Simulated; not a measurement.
# Zn8Si8Eu8, a composed functional: a self-consistent calculation at fixed positions

Program: an electronic-structure code (development build), plane waves with its own PAW datasets. The cell is disordered. It was generated, and needn't be a real material.

## Input

Lengths are in Å, energies in eV and positions fractional. Keys for the starting density, mixing and convergence are left out.

```yaml
crystal:
  lattice:
    - [8.438428, 0.346038, -1.518736]
    - [-1.265275, 7.843889, 0.721234]
    - [0.451448, 1.730551, 8.704744]
  atoms:
    - { symbol: Zn, position: [0.744899, 0.39455, 0.444019] }
    - { symbol: Zn, position: [0.507868, 0.237173, 0.891087] }
    - { symbol: Zn, position: [0.34214, 0.822621, 0.904531] }
    - { symbol: Zn, position: [0.360358, 0.501356, 0.824776] }
    - { symbol: Zn, position: [0.955463, 0.67352, 0.970434] }
    - { symbol: Zn, position: [0.66881, 0.166106, 0.313073] }
    - { symbol: Zn, position: [0.930222, 0.350748, 0.232673] }
    - { symbol: Zn, position: [0.989418, 0.172326, 0.523703] }
    - { symbol: Si, position: [0.188509, 0.943103, 0.505846] }
    - { symbol: Si, position: [0.381621, 0.060316, 0.316335] }
    - { symbol: Si, position: [0.802579, 0.678652, 0.280231] }
    - { symbol: Si, position: [0.413952, 0.692278, 0.191568] }
    - { symbol: Si, position: [0.558132, 0.806135, 0.746106] }
    - { symbol: Si, position: [0.418672, 0.001363, 0.089461] }
    - { symbol: Si, position: [0.623139, 0.871771, 0.30807] }
    - { symbol: Si, position: [0.110623, 0.495161, 0.886896] }
    - { symbol: Eu, position: [0.817869, 0.354177, 0.77522] }
    - { symbol: Eu, position: [0.462691, 0.150856, 0.597054] }
    - { symbol: Eu, position: [0.726802, 0.947679, 0.997059] }
    - { symbol: Eu, position: [0.117088, 0.838095, 0.213924] }
    - { symbol: Eu, position: [0.159081, 0.140646, 0.848214] }
    - { symbol: Eu, position: [0.636476, 0.500304, 0.055033] }
    - { symbol: Eu, position: [0.496594, 0.584087, 0.529889] }
    - { symbol: Eu, position: [0.876319, 0.787136, 0.575056] }
kpoints:
  mp_grid: { grid: [2, 3, 2], shift: [0.0, 0.0, 0.0] }
magnetization:
  spin_polarized: false
scf:
  occupations: { method: methfessel_paxton, width: 0.0214 }
  lower_state_search: "off"
hamiltonian:
  pseudopotentials: { kind: paw }
  xc:
    exchange: { pbe: { weight: 1.0, kappa: 1.069, mu: 0.1019 } }
    correlation: lda
basis:
  ecutwfc: 420
```

## Result

- Free energy: -100967.7266 eV per cell, -4206.9886 eV per atom (its zero depends on the PAW datasets)
- Energy extrapolated to zero smearing: -100967.7266 eV per cell
- Valence electrons: 264
- k-points at the start of the run: 8
- Spin: not polarised

Electrons near each atom are the smooth valence density's integral over a sphere (radii in Å: Zn 1.40, Si 1.40, Eu 1.40). The spheres may overlap, only waves up to 11 Å⁻¹ are summed, and the values aren't ionic charges.

| Atom | Electrons |
|---|---|
| Zn 1 | 11.48 |
| Zn 2 | 11.59 |
| Zn 3 | 11.33 |
| Zn 4 | 11.46 |
| Zn 5 | 11.28 |
| Zn 6 | 11.49 |
| Zn 7 | 11.08 |
| Zn 8 | 11.14 |
| Si 9 | 3.25 |
| Si 10 | 3.51 |
| Si 11 | 3.48 |
| Si 12 | 3.39 |
| Si 13 | 3.25 |
| Si 14 | 3.78 |
| Si 15 | 3.65 |
| Si 16 | 3.27 |
| Eu 17 | 14.86 |
| Eu 18 | 14.90 |
| Eu 19 | 14.89 |
| Eu 20 | 14.85 |
| Eu 21 | 14.82 |
| Eu 22 | 14.84 |
| Eu 23 | 14.88 |
| Eu 24 | 14.80 |

Long-wave Fourier components of the smooth valence density, as its integral over the cell times exp(-iG·r), in electrons:

| h k l | d, Å | Re | Im |
|---|---|---|---|
| 0 0 1 | 8.522 | 12.7 | 19.7 |
| 1 0 0 | 8.476 | -13.0 | 32.8 |
| 0 1 0 | 7.634 | -1.30 | -11.0 |
| 0 1 1 | 6.606 | 14.9 | 9.21 |
| 1 0 -1 | 6.277 | -19.1 | 1.61 |
| 1 -1 0 | 5.996 | -5.49 | -32.6 |
| 1 0 1 | 5.774 | 16.7 | -24.6 |
| 1 -1 -1 | 5.656 | -3.61 | -22.9 |
| 1 1 0 | 5.396 | 22.4 | -13.6 |
| 0 1 -1 | 5.067 | -15.6 | 21.1 |
| 1 1 1 | 4.856 | -12.0 | -4.39 |
| 1 -1 1 | 4.389 | -13.0 | 18.8 |
| 1 1 -1 | 4.311 | -6.29 | 20.6 |
| 0 0 2 | 4.261 | 21.8 | 17.8 |

This state isn't known to be the ground state.
